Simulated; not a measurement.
# Ag2Nd2As4, r2SCAN: a self-consistent calculation at fixed positions

Program: an electronic-structure code (development build), plane waves with its own PAW datasets. The cell is a known structure type with other elements put in, at an estimated volume. It was generated, and needn't be a real material.

## Input

Lengths are in Å, energies in eV and positions fractional. Keys for the starting density, mixing and convergence are left out.

```yaml
crystal:
  lattice:
    - [4.175572, 0.0, 0.0]
    - [0.0, 4.175572, 0.0]
    - [0.0, 0.0, 10.33308]
  atoms:
    - { symbol: Ag, position: [0.75, 0.25, 0.0] }
    - { symbol: Ag, position: [0.25, 0.75, 0.0] }
    - { symbol: Nd, position: [0.25, 0.25, 0.7651] }
    - { symbol: Nd, position: [0.75, 0.75, 0.2349] }
    - { symbol: As, position: [0.25, 0.25, 0.322] }
    - { symbol: As, position: [0.75, 0.75, 0.678] }
    - { symbol: As, position: [0.75, 0.25, 0.5] }
    - { symbol: As, position: [0.25, 0.75, 0.5] }
kpoints:
  mp_grid: { grid: [4, 4, 2], shift: [0.0, 0.0, 0.5] }
magnetization:
  spin_polarized: false
scf:
  occupations: { method: gaussian, width: 0.0168 }
  lower_state_search: standard
hamiltonian:
  pseudopotentials: { kind: paw }
  xc: r2scan
basis:
  ecutwfc: 500
```

## Result

- Free energy: -49352.2078 eV per cell, -6169.0260 eV per atom (its zero depends on the PAW datasets)
- Energy extrapolated to zero smearing: -49352.2015 eV per cell
- Valence electrons: 126
- k-points at the start of the run: 16 (the crystal's symmetry wasn't imposed)
- Spin: not polarised

Electrons near each atom are the smooth valence density's integral over a sphere (radii in Å: Ag 1.40, Nd 1.40, As 1.40). The spheres may overlap, only waves up to 11 Å⁻¹ are summed, and the values aren't ionic charges.

| Atom | Electrons |
|---|---|
| Ag 1 | 18.05 |
| Ag 2 | 18.05 |
| Nd 3 | 11.49 |
| Nd 4 | 11.49 |
| As 5 | 14.10 |
| As 6 | 14.10 |
| As 7 | 13.93 |
| As 8 | 13.94 |

Long-wave Fourier components of the smooth valence density, as its integral over the cell times exp(-iG·r), in electrons:

| h k l | d, Å | Re | Im |
|---|---|---|---|
| 0 0 1 | 10.333 | -2.34 | 0.00 |
| 0 0 2 | 5.167 | 22.0 | 0.00 |
| 0 1 1 | 3.871 | -4.04 | -0.02 |
| 0 1 -1 | 3.871 | 4.04 | -0.02 |
| 1 0 1 | 3.871 | -4.04 | 0.02 |
| 1 0 -1 | 3.871 | 4.04 | 0.02 |
| 0 0 3 | 3.444 | 23.1 | 0.00 |
| 0 1 2 | 3.248 | 19.2 | 0.01 |
| 0 1 -2 | 3.248 | -19.2 | 0.01 |
| 1 0 2 | 3.248 | 19.2 | -0.01 |
| 1 0 -2 | 3.248 | -19.2 | -0.01 |
| 1 1 0 | 2.953 | 12.1 | 0.00 |
| 1 -1 0 | 2.953 | -12.1 | 0.00 |
| 1 1 1 | 2.839 | 12.1 | 0.00 |

This state isn't known to be the ground state.
